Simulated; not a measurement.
# S8Cu4Cd2Ge2, r2SCAN: a self-consistent calculation at fixed positions

Program: an electronic-structure code (development build), plane waves with its own PAW datasets. The cell matches entry 2107119 of the Crystallography Open Database, at 0.987 times its volume per atom.

## Input

Lengths are in Å, energies in eV and positions fractional. Keys for the starting density, mixing and convergence are left out.

```yaml
crystal:
  lattice:
    - [7.659075, 0.0, 0.0]
    - [0.0, 6.526942, 0.0]
    - [0.0, 0.0, 6.272037]
  atoms:
    - { symbol: S, position: [0.226, 0.344, 0.359] }
    - { symbol: S, position: [0.274, 0.656, 0.859] }
    - { symbol: S, position: [0.774, 0.344, 0.359] }
    - { symbol: S, position: [0.726, 0.656, 0.859] }
    - { symbol: S, position: [0.0, 0.199, 0.838] }
    - { symbol: S, position: [0.5, 0.801, 0.338] }
    - { symbol: Cu, position: [0.252, 0.324, 0.0] }
    - { symbol: Cu, position: [0.248, 0.676, 0.5] }
    - { symbol: Cu, position: [0.748, 0.324, 0.0] }
    - { symbol: Cu, position: [0.752, 0.676, 0.5] }
    - { symbol: S, position: [0.0, 0.851, 0.394] }
    - { symbol: S, position: [0.5, 0.149, 0.894] }
    - { symbol: Cd, position: [0.0, 0.848, 0.995] }
    - { symbol: Cd, position: [0.5, 0.152, 0.495] }
    - { symbol: Ge, position: [0.0, 0.179, 0.49] }
    - { symbol: Ge, position: [0.5, 0.821, 0.99] }
kpoints:
  mp_grid: { grid: [3, 3, 3], shift: [0.5, 0.0, 0.0] }
magnetization:
  spin_polarized: false
scf:
  occupations: { method: fermi_dirac, width: 0.0333 }
  lower_state_search: "off"
hamiltonian:
  pseudopotentials: { kind: paw }
  xc: r2scan
basis:
  ecutwfc: 500
```

## Result

- Free energy: -58921.8217 eV per cell, -3682.6139 eV per atom (its zero depends on the PAW datasets)
- Energy extrapolated to zero smearing: -58921.8217 eV per cell
- Valence electrons: 192
- k-points at the start of the run: 8
- Spin: not polarised

Electrons near each atom are the smooth valence density's integral over a sphere (radii in Å: S 1.32, Cu 1.40, Cd 1.40, Ge 1.40). The spheres may overlap, only waves up to 11 Å⁻¹ are summed, and the values aren't ionic charges.

| Atom | Electrons |
|---|---|
| S 1 | 5.51 |
| S 2 | 5.51 |
| S 3 | 5.51 |
| S 4 | 5.51 |
| S 5 | 5.53 |
| S 6 | 5.53 |
| Cu 7 | 18.75 |
| Cu 8 | 18.75 |
| Cu 9 | 18.75 |
| Cu 10 | 18.75 |
| S 11 | 5.51 |
| S 12 | 5.51 |
| Cd 13 | 18.76 |
| Cd 14 | 18.76 |
| Ge 15 | 13.51 |
| Ge 16 | 13.51 |

Long-wave Fourier components of the smooth valence density, as its integral over the cell times exp(-iG·r), in electrons:

| h k l | d, Å | Re | Im |
|---|---|---|---|
| 0 1 0 | 6.527 | -2.28 | 0.00 |
| 1 1 0 | 4.968 | 0.00 | 3.61 |
| 1 -1 0 | 4.968 | 0.00 | -3.61 |
| 1 0 1 | 4.853 | 5.39 | -0.42 |
| 1 0 -1 | 4.853 | 5.39 | 0.42 |
| 0 1 1 | 4.522 | -1.96 | -13.0 |
| 0 1 -1 | 4.522 | 1.96 | -13.0 |
| 1 1 1 | 3.894 | 7.46 | 0.26 |
| 1 1 -1 | 3.894 | 7.46 | -0.26 |
| 1 -1 1 | 3.894 | 7.46 | 0.26 |
| 1 -1 -1 | 3.894 | 7.46 | -0.26 |
| 2 0 0 | 3.829 | -11.2 | 0.00 |
| 2 1 0 | 3.303 | 64.4 | 0.00 |
| 2 -1 0 | 3.303 | 64.4 | 0.00 |

This state isn't known to be the ground state.
